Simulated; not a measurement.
# O6Cr2, r2SCAN: a self-consistent calculation at fixed positions

Program: an electronic-structure code (development build), plane waves with its own PAW datasets. The cell is strained, with displaced atoms. It was generated, and needn't be a real material.

## Input

Lengths are in Å, energies in eV and positions fractional. Keys for the starting density, mixing and convergence are left out.

```yaml
crystal:
  lattice:
    - [2.44060595, 4.14381883, 0.03727603]
    - [2.41905958, -4.13176022, -0.08608849]
    - [0.05853622, -0.08279566, -5.80353951]
  atoms:
    - { symbol: O, position: [0.11868743, 0.46188095, 0.73925679] }
    - { symbol: O, position: [0.46888237, 0.16027966, 0.24312048] }
    - { symbol: Cr, position: [0.90556647, 0.10083918, 0.73542333], spin: 3.0 }
    - { symbol: Cr, position: [0.10543628, 0.90478556, 0.26587146], spin: 3.0 }
    - { symbol: O, position: [0.88406765, 0.87593775, 0.00358175] }
    - { symbol: O, position: [0.86868386, 0.89223773, 0.48985714] }
    - { symbol: O, position: [0.65687484, 0.21351672, 0.75403756] }
    - { symbol: O, position: [0.19599709, 0.66018906, 0.23714527] }
kpoints:
  mp_grid: { grid: [4, 4, 3], shift: [0.5, 0.0, 0.5] }
magnetization:
  spin_polarized: true
scf:
  occupations: { method: gaussian, width: 0.0264 }
hamiltonian:
  pseudopotentials: { kind: paw }
  xc: r2scan
basis:
  ecutwfc: 500
```

## Result

- Free energy: -10170.5852 eV per cell, -1271.3232 eV per atom (its zero depends on the PAW datasets)
- Energy extrapolated to zero smearing: -10170.5852 eV per cell
- Valence electrons: 64
- k-points at the start of the run: 24
- Spin: collinear, with every site's spin moment under 0.01 μB

Electrons near each atom are the smooth valence density's integral over a sphere (radii in Å: O 0.95, Cr 1.40). The spheres may overlap, only waves up to 11 Å⁻¹ are summed, and the values aren't ionic charges.

| Atom | Electrons |
|---|---|
| O 1 | 5.79 |
| O 2 | 5.69 |
| Cr 3 | 16.89 |
| Cr 4 | 17.21 |
| O 5 | 5.68 |
| O 6 | 5.82 |
| O 7 | 5.75 |
| O 8 | 5.93 |

Long-wave Fourier components of the smooth valence density, as the integral over the cell of the density times exp(-iG·r), in electrons:

| h k l | d, Å | Re | Im |
|---|---|---|---|
| 0 0 1 | 5.801 | -1.77 | -0.48 |
| 1 0 0 | 4.200 | 22.4 | 1.64 |
| 0 1 0 | 4.180 | 21.5 | 0.33 |
| 1 -1 0 | 4.136 | 2.70 | -0.78 |
| 0 1 1 | 3.444 | 15.8 | -3.62 |
| 1 -1 -1 | 3.415 | 23.3 | -0.44 |
| 1 0 1 | 3.406 | -18.9 | 3.77 |
| 1 0 -1 | 3.397 | 15.7 | -4.38 |
| 0 1 -1 | 3.340 | -18.7 | 4.53 |
| 1 -1 1 | 3.322 | -24.8 | -2.14 |
| 0 0 2 | 2.900 | -26.0 | -0.93 |
| 1 1 0 | 2.429 | 15.2 | 16.9 |
| 0 1 2 | 2.420 | -5.85 | 10.9 |
| 1 -1 -2 | 2.408 | 9.99 | 0.20 |

This state isn't known to be the ground state.
